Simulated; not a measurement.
# GeLaAu, ωPBEh: a self-consistent calculation at fixed positions

Program: an electronic-structure code (development build), plane waves with its own PAW datasets. The cell is a known structure type with other elements put in, then strained and with its atoms displaced. It was generated, and needn't be a real material.

## Input

Lengths are in Å, energies in eV and positions fractional. Keys for the starting density, mixing and convergence are left out.

```yaml
crystal:
  lattice:
    - [0.039196, 3.354843, 3.337233]
    - [3.400236, -0.000481, 3.37691]
    - [3.390483, 3.384767, 0.009272]
  atoms:
    - { symbol: Ge, position: [0.978341, 0.011343, 0.039003] }
    - { symbol: La, position: [0.480797, 0.56549, 0.540228] }
    - { symbol: Au, position: [0.214199, 0.232058, 0.287683] }
kpoints:
  mp_grid: { grid: [3, 3, 3], shift: [0, 0, 0] }
magnetization:
  spin_polarized: false
scf:
  occupations: { method: fermi_dirac }
hamiltonian:
  pseudopotentials: { kind: paw }
  xc: wpbeh
basis:
  ecutwfc: 420
```

## Result

The hybrid ran on the mesh above. Its free energy and density were then corrected to a 5×5×5 mesh, by adding the change that a PBE run showed between the two meshes.

- Free energy: -23688.1604 eV per cell, -7896.0535 eV per atom (its zero depends on the PAW datasets)
- Valence electrons: 44
- k-points at the start of the run: 14
- Spin: not polarised

Electrons near each atom are the smooth valence density's integral over a sphere (radii in Å: Ge 1.40, La 1.40, Au 1.40). The spheres may overlap, only waves up to 11 Å⁻¹ are summed, and the values aren't ionic charges.

| Atom | Electrons |
|---|---|
| Ge 1 | 12.84 |
| La 2 | 8.29 |
| Au 3 | 18.07 |

Long-wave Fourier components of the smooth valence density, as the integral over the cell of the density times exp(-iG·r), in electrons:

| h k l | d, Å | Re | Im |
|---|---|---|---|
| 0 1 0 | 3.906 | 7.38 | -12.6 |
| 1 1 1 | 3.905 | 4.50 | 15.1 |
| 0 0 1 | 3.891 | 1.83 | -15.0 |
| 1 0 0 | 3.845 | 8.40 | -12.9 |
| 0 1 1 | 3.375 | 0.78 | -4.55 |
| 1 0 1 | 3.370 | 2.10 | -1.59 |
| 1 1 0 | 3.352 | 2.69 | -4.93 |
| 1 2 1 | 2.396 | 18.4 | -2.07 |
| 1 1 2 | 2.395 | 18.5 | -6.44 |
| 0 1 -1 | 2.388 | 19.1 | 4.21 |
| 1 -1 0 | 2.374 | 19.1 | 3.89 |
| 2 1 1 | 2.366 | 19.0 | 1.58 |
| 1 0 -1 | 2.361 | 17.9 | 7.94 |
| 1 2 2 | 2.045 | 5.86 | -9.28 |

This state isn't known to be the ground state.
